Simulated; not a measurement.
# Tm10Si6, PBEsol: a self-consistent calculation at fixed positions

Program: an electronic-structure code (development build), plane waves with its own PAW datasets. The cell is a known structure type with other elements put in, at an estimated volume. It was generated, and needn't be a real material.

## Input

Lengths are in Å, energies in eV and positions fractional. Keys for the starting density, mixing and convergence are left out.

```yaml
crystal:
  lattice:
    - [8.203511, 0.0, 0.0]
    - [-4.101756, 7.10445, 0.0]
    - [0.0, 0.0, 6.19181]
  atoms:
    - { symbol: Tm, position: [0.3333, 0.6667, 0.0] }
    - { symbol: Tm, position: [0.6666, 0.3333, 0.5] }
    - { symbol: Tm, position: [0.6667, 0.3333, 0.0] }
    - { symbol: Tm, position: [0.3334, 0.6667, 0.5] }
    - { symbol: Tm, position: [0.24, 0.0, 0.25] }
    - { symbol: Tm, position: [0.24, 0.24, 0.75] }
    - { symbol: Tm, position: [0.0, 0.24, 0.25] }
    - { symbol: Tm, position: [0.76, 0.0, 0.75] }
    - { symbol: Tm, position: [0.76, 0.76, 0.25] }
    - { symbol: Tm, position: [0.0, 0.76, 0.75] }
    - { symbol: Si, position: [0.58, 0.0, 0.25] }
    - { symbol: Si, position: [0.58, 0.58, 0.75] }
    - { symbol: Si, position: [0.0, 0.58, 0.25] }
    - { symbol: Si, position: [0.42, 0.0, 0.75] }
    - { symbol: Si, position: [0.42, 0.42, 0.25] }
    - { symbol: Si, position: [0.0, 0.42, 0.75] }
kpoints:
  mp_grid: { grid: [3, 3, 3], shift: [0.0, 0.0, 0.0] }
magnetization:
  spin_polarized: false
scf:
  occupations: { method: fermi_dirac }
  lower_state_search: "off"
hamiltonian:
  pseudopotentials: { kind: paw }
  xc: pbesol
basis:
  ecutwfc: 420
```

## Result

- Free energy: -131691.3268 eV per cell, -8230.7079 eV per atom (its zero depends on the PAW datasets)
- Energy extrapolated to zero smearing: -131689.5284 eV per cell
- Valence electrons: 254
- k-points at the start of the run: 10
- Spin: not polarised

Electrons near each atom are the smooth valence density's integral over a sphere (radii in Å: Tm 1.40, Si 1.40). The spheres may overlap, only waves up to 11 Å⁻¹ are summed, and the values aren't ionic charges.

| Atom | Electrons |
|---|---|
| Tm 1 | 21.03 |
| Tm 2 | 21.03 |
| Tm 3 | 21.03 |
| Tm 4 | 21.03 |
| Tm 5 | 20.90 |
| Tm 6 | 20.90 |
| Tm 7 | 20.90 |
| Tm 8 | 20.90 |
| Tm 9 | 20.90 |
| Tm 10 | 20.90 |
| Si 11 | 3.27 |
| Si 12 | 3.27 |
| Si 13 | 3.27 |
| Si 14 | 3.27 |
| Si 15 | 3.27 |
| Si 16 | 3.27 |

Long-wave Fourier components of the smooth valence density, as its integral over the cell times exp(-iG·r), in electrons:

| h k l | d, Å | Re | Im |
|---|---|---|---|
| 0 1 0 | 7.104 | 0.30 | 0.00 |
| 1 0 0 | 7.104 | 0.28 | 0.00 |
| 1 -1 0 | 7.104 | 0.28 | 0.00 |
| 1 0 1 | 4.668 | 0.02 | 0.00 |
| 1 0 -1 | 4.668 | 0.02 | 0.00 |
| 1 -1 1 | 4.668 | -0.02 | 0.00 |
| 1 -1 -1 | 4.668 | -0.02 | 0.00 |
| 1 -2 0 | 4.102 | 36.5 | 0.00 |
| 1 1 0 | 4.102 | 36.5 | 0.00 |
| 2 -1 0 | 4.102 | 36.5 | 0.00 |
| 0 2 0 | 3.552 | -61.5 | 0.00 |
| 2 0 0 | 3.552 | -61.4 | 0.00 |
| 2 -2 0 | 3.552 | -61.4 | 0.00 |
| 1 -2 1 | 3.420 | -57.7 | 0.00 |

This state isn't known to be the ground state.
